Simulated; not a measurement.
# GeNi2Li3O6, a composed functional: a self-consistent calculation at fixed positions

Program: an electronic-structure code (development build), plane waves with its own PAW datasets. The cell is a known structure type with other elements put in, at an estimated volume. It was generated, and needn't be a real material.

## Input

Lengths are in Å, energies in eV and positions fractional. Keys for the starting density, mixing and convergence are left out.

```yaml
crystal:
  lattice:
    - [2.53619177, 4.38837212, 0.0]
    - [2.53619177, -4.38837212, 0.0]
    - [1.70121697, 0.0, -4.75261343]
  atoms:
    - { symbol: Ge, position: [0.0, 0.0, 0.0] }
    - { symbol: Ni, position: [0.3337, 0.6663, 0.0] }
    - { symbol: Ni, position: [0.6663, 0.3337, 0.0] }
    - { symbol: Li, position: [0.164, 0.836, 0.5] }
    - { symbol: Li, position: [0.836, 0.164, 0.5] }
    - { symbol: Li, position: [0.5, 0.5, 0.5] }
    - { symbol: O, position: [0.7632, 0.7632, 0.771] }
    - { symbol: O, position: [0.2368, 0.2368, 0.229] }
    - { symbol: O, position: [0.4083, 0.0873, 0.7717] }
    - { symbol: O, position: [0.9127, 0.5917, 0.2283] }
    - { symbol: O, position: [0.5917, 0.9127, 0.2283] }
    - { symbol: O, position: [0.0873, 0.4083, 0.7717] }
kpoints:
  mp_grid: { grid: [4, 4, 4], shift: [0.5, 0.5, 0.0] }
magnetization:
  spin_polarized: false
scf:
  occupations: { method: fermi_dirac }
  lower_state_search: "off"
hamiltonian:
  pseudopotentials: { kind: paw }
  xc: { exchange: b88, correlation: lyp }
basis:
  ecutwfc: 420
```

## Result

- Free energy: -20035.9518 eV per cell, -1669.6627 eV per atom (its zero depends on the PAW datasets)
- Energy extrapolated to zero smearing: -20035.7649 eV per cell
- Valence electrons: 95
- k-points at the start of the run: 22
- Spin: not polarised

Electrons near each atom are the smooth valence density's integral over a sphere (radii in Å: Ge 1.40, Ni 1.38, Li 1.40, O 0.95). The spheres may overlap, only waves up to 11 Å⁻¹ are summed, and the values aren't ionic charges.

| Atom | Electrons |
|---|---|
| Ge 1 | 14.00 |
| Ni 2 | 18.03 |
| Ni 3 | 18.03 |
| Li 4 | 3.33 |
| Li 5 | 3.33 |
| Li 6 | 3.39 |
| O 7 | 5.71 |
| O 8 | 5.71 |
| O 9 | 5.70 |
| O 10 | 5.70 |
| O 11 | 5.70 |
| O 12 | 5.70 |

Long-wave Fourier components of the smooth valence density, as its integral over the cell times exp(-iG·r), in electrons:

| h k l | d, Å | Re | Im |
|---|---|---|---|
| 0 0 1 | 4.753 | 40.4 | 0.00 |
| 1 -1 0 | 4.388 | -2.48 | 0.00 |
| 0 1 0 | 4.195 | -3.17 | 0.00 |
| 1 0 0 | 4.195 | -3.17 | 0.00 |
| 0 1 1 | 3.742 | -3.47 | 0.00 |
| 1 0 1 | 3.742 | -3.47 | 0.00 |
| 1 -1 1 | 3.224 | -3.94 | 0.00 |
| 1 -1 -1 | 3.224 | -3.94 | 0.00 |
| 0 1 -1 | 2.765 | -4.45 | 0.00 |
| 1 0 -1 | 2.765 | -4.45 | 0.00 |
| 1 1 1 | 2.498 | 24.1 | 0.00 |
| 1 -2 0 | 2.495 | 28.5 | 0.00 |
| 2 -1 0 | 2.495 | 28.5 | 0.00 |
| 0 1 2 | 2.394 | -4.13 | 0.00 |

This state isn't known to be the ground state.
